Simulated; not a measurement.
# Ag4S5Ge2, a composed functional: a self-consistent calculation at fixed positions

Program: an electronic-structure code (development build), plane waves with its own PAW datasets. The cell is a crystal's, with a point defect. It was generated, and needn't be a real material.

## Input

Lengths are in Å, energies in eV and positions fractional. Keys for the starting density, mixing and convergence are left out.

```yaml
crystal:
  lattice:
    - [5.674254, 3.467075, -0.046141]
    - [5.673807, -3.466331, 0.039819]
    - [0.003401, 0.077036, -6.42309]
  atoms:
    - { symbol: Ag, position: [0.994415, 0.320979, 0.024264] }
    - { symbol: Ag, position: [0.000513, 0.699975, 0.528617] }
    - { symbol: Ag, position: [0.690845, 0.008369, 0.024971] }
    - { symbol: Ag, position: [0.301197, 0.004537, 0.526367] }
    - { symbol: S, position: [0.315855, 0.686376, 0.690532] }
    - { symbol: S, position: [0.682009, 0.312149, 0.190397] }
    - { symbol: S, position: [0.951228, 0.330465, 0.594569] }
    - { symbol: S, position: [0.050785, 0.664875, 0.094893] }
    - { symbol: S, position: [0.336399, 0.954206, 0.097886] }
    - { symbol: Ge, position: [0.39567, 0.599262, 0.053982] }
    - { symbol: Ge, position: [0.585339, 0.404512, 0.554392] }
kpoints:
  mp_grid: { grid: [3, 3, 3], shift: [0.0, 0.0, 0.0] }
magnetization:
  spin_polarized: false
scf:
  occupations: { method: fermi_dirac }
  lower_state_search: "off"
hamiltonian:
  pseudopotentials: { kind: paw }
  xc:
    exchange: { pbe: { weight: 1.0, kappa: 0.703, mu: 0.1483 } }
    correlation: pbesol
total_charge: -2
basis:
  ecutwfc: 420
```

## Result

- Free energy: -43127.2859 eV per cell, -3920.6624 eV per atom (its zero depends on the PAW datasets)
- Energy extrapolated to zero smearing: -43127.1980 eV per cell
- Valence electrons: 136
- k-points at the start of the run: 14
- Spin: not polarised

Electrons near each atom are the smooth valence density's integral over a sphere (radii in Å: Ag 1.40, S 1.32, Ge 1.40). The spheres may overlap, only waves up to 11 Å⁻¹ are summed, and the values aren't ionic charges.

| Atom | Electrons |
|---|---|
| Ag 1 | 18.19 |
| Ag 2 | 18.09 |
| Ag 3 | 18.21 |
| Ag 4 | 18.17 |
| S 5 | 5.78 |
| S 6 | 5.72 |
| S 7 | 5.45 |
| S 8 | 5.53 |
| S 9 | 5.45 |
| Ge 10 | 13.52 |
| Ge 11 | 13.29 |

Long-wave Fourier components of the smooth valence density, as its integral over the cell times exp(-iG·r), in electrons:

| h k l | d, Å | Re | Im |
|---|---|---|---|
| 0 0 1 | 6.422 | 4.15 | -2.19 |
| 1 0 0 | 5.916 | 4.66 | -5.19 |
| 0 1 0 | 5.915 | -2.88 | 0.90 |
| 1 1 0 | 5.674 | 8.04 | -2.57 |
| 1 0 1 | 4.398 | 2.25 | 16.4 |
| 0 1 -1 | 4.395 | 4.13 | -10.1 |
| 0 1 1 | 4.308 | -1.34 | -14.0 |
| 1 0 -1 | 4.305 | -5.56 | 13.4 |
| 1 1 1 | 4.254 | 0.23 | 3.93 |
| 1 1 -1 | 4.250 | -3.91 | 2.65 |
| 1 -1 0 | 3.466 | -25.0 | -3.16 |
| 2 1 0 | 3.321 | -51.1 | 0.35 |
| 1 2 0 | 3.320 | -51.3 | -1.11 |
| 0 0 2 | 3.211 | 64.4 | -41.8 |

This state isn't known to be the ground state.
